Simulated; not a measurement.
# As4, r2SCAN: a self-consistent calculation at fixed positions

Program: an electronic-structure code (development build), plane waves with its own PAW datasets. The cell is a known structure type with other elements put in, then strained and with its atoms displaced. It was generated, and needn't be a real material.

## Input

Lengths are in Å, energies in eV and positions fractional. Keys for the starting density, mixing and convergence are left out.

```yaml
crystal:
  lattice:
    - [3.47152, 0.016085, -0.016792]
    - [1.710338, -5.40408, -0.003462]
    - [0.022167, 0.004121, -4.528831]
  atoms:
    - { symbol: As, position: [0.148005, 0.803865, 0.956573] }
    - { symbol: As, position: [0.399976, 0.15614, 0.401222] }
    - { symbol: As, position: [0.936001, 0.196251, 0.057336] }
    - { symbol: As, position: [0.583315, 0.83443, 0.602257] }
kpoints:
  mp_grid: { grid: [5, 4, 4], shift: [0.0, 0.5, 0.0] }
magnetization:
  spin_polarized: false
scf:
  occupations: { method: fermi_dirac }
  lower_state_search: "off"
hamiltonian:
  pseudopotentials: { kind: paw }
  xc: r2scan
basis:
  ecutwfc: 500
```

## Result

- Free energy: -19454.4334 eV per cell, -4863.6084 eV per atom (its zero depends on the PAW datasets)
- Energy extrapolated to zero smearing: -19454.4182 eV per cell
- Valence electrons: 60
- k-points at the start of the run: 40
- Spin: not polarised

Electrons near each atom are the smooth valence density's integral over a sphere (radii in Å: As 1.40). The spheres may overlap, only waves up to 11 Å⁻¹ are summed, and the values aren't ionic charges.

| Atom | Electrons |
|---|---|
| As 1 | 14.45 |
| As 2 | 14.89 |
| As 3 | 14.48 |
| As 4 | 14.86 |

Long-wave Fourier components of the smooth valence density, as its integral over the cell times exp(-iG·r), in electrons:

| h k l | d, Å | Re | Im |
|---|---|---|---|
| 0 1 0 | 5.412 | 22.3 | 0.41 |
| 0 0 1 | 4.529 | 3.36 | -0.79 |
| 0 1 -1 | 3.476 | 15.0 | 0.64 |
| 0 1 1 | 3.470 | -19.7 | -0.40 |
| 1 0 0 | 3.314 | -1.75 | -5.31 |
| 1 1 0 | 3.296 | -1.99 | -6.28 |
| 0 2 0 | 2.706 | -22.7 | -0.47 |
| 1 0 1 | 2.687 | 23.4 | -5.01 |
| 1 1 1 | 2.676 | 29.6 | -2.30 |
| 1 0 -1 | 2.662 | 28.6 | -1.08 |
| 1 1 -1 | 2.654 | 26.4 | -3.07 |
| 1 -1 0 | 2.513 | -5.16 | 1.47 |
| 1 2 0 | 2.490 | -5.97 | 0.78 |
| 0 2 -1 | 2.325 | 5.81 | 0.65 |

This state isn't known to be the ground state.
